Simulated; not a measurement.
# Tl2Ba3Cl2O5, PBE: a self-consistent calculation at fixed positions

Program: an electronic-structure code (development build), plane waves with its own PAW datasets. The cell is a slab in vacuum. It was generated, and needn't be a real material.

## Input

Lengths are in Å, energies in eV and positions fractional. Keys for the starting density, mixing and convergence are left out.

```yaml
crystal:
  lattice:
    - [14.158332, 0.0, 0.0]
    - [0.66968, -4.381703, 0.0]
    - [0.0, 0.0, 20.5824551]
  atoms:
    - { symbol: Tl, position: [0.830439, 0.546935, 0.42594939] }
    - { symbol: Tl, position: [0.086472, 0.480728, 0.50184386] }
    - { symbol: Ba, position: [0.892294, 0.087419, 0.56190568] }
    - { symbol: Ba, position: [0.623078, 0.212226, 0.47029443] }
    - { symbol: Ba, position: [0.285521, 0.859406, 0.46413608] }
    - { symbol: Cl, position: [0.498547, 0.750389, 0.53299543] }
    - { symbol: Cl, position: [0.285982, 0.403127, 0.58702691] }
    - { symbol: O, position: [0.950511, 0.571487, 0.46173918] }
    - { symbol: O, position: [0.737579, 0.61267, 0.51482989] }
    - { symbol: O, position: [0.811235, 0.081941, 0.41639017] }
    - { symbol: O, position: [0.172399, 0.394002, 0.41297309] }
    - { symbol: O, position: [0.103978, 0.982654, 0.51303668] }
kpoints:
  mp_grid: { grid: [2, 4, 1], shift: [0.0, 0.5, 0.0] }
magnetization:
  spin_polarized: false
scf:
  occupations: { method: fermi_dirac }
  lower_state_search: "off"
hamiltonian:
  pseudopotentials: { kind: paw }
  xc: pbe
efield:
  axis: 3
  dipole_correction: true
  amplitude: -0.008
basis:
  ecutwfc: 420
```

## Result

- Free energy: -45734.2696 eV per cell, -3811.1891 eV per atom (its zero depends on the PAW datasets)
- Energy extrapolated to zero smearing: -45734.2024 eV per cell
- Valence electrons: 100
- k-points at the start of the run: 4
- Spin: not polarised

Electrons near each atom are the smooth valence density's integral over a sphere (radii in Å: Tl 1.40, Ba 1.40, Cl 1.28, O 0.95). The spheres may overlap, only waves up to 11 Å⁻¹ are summed, and the values aren't ionic charges.

| Atom | Electrons |
|---|---|
| Tl 1 | 11.64 |
| Tl 2 | 11.36 |
| Ba 3 | 7.27 |
| Ba 4 | 7.33 |
| Ba 5 | 7.31 |
| Cl 6 | 6.19 |
| Cl 7 | 6.13 |
| O 8 | 5.71 |
| O 9 | 5.49 |
| O 10 | 5.50 |
| O 11 | 5.43 |
| O 12 | 5.50 |

Long-wave Fourier components of the smooth valence density, as its integral over the cell times exp(-iG·r), in electrons:

| h k l | d, Å | Re | Im |
|---|---|---|---|
| 0 0 1 | 20.582 | -92.9 | -7.34 |
| 1 0 0 | 13.996 | 22.0 | 5.06 |
| 1 0 1 | 11.574 | -14.5 | -9.12 |
| 1 0 -1 | 11.574 | -26.2 | -0.09 |
| 0 0 2 | 10.291 | 73.9 | 12.7 |
| 1 0 2 | 8.291 | 6.06 | 10.9 |
| 1 0 -2 | 8.291 | 25.4 | -4.36 |
| 2 0 0 | 6.998 | -12.6 | 1.33 |
| 0 0 3 | 6.861 | -48.8 | -14.9 |
| 2 0 1 | 6.625 | 10.4 | 5.90 |
| 2 0 -1 | 6.625 | 9.78 | -4.98 |
| 1 0 3 | 6.160 | 0.63 | -9.61 |
| 1 0 -3 | 6.160 | -20.0 | 7.35 |
| 2 0 2 | 5.787 | -4.38 | -14.7 |

This state isn't known to be the ground state.
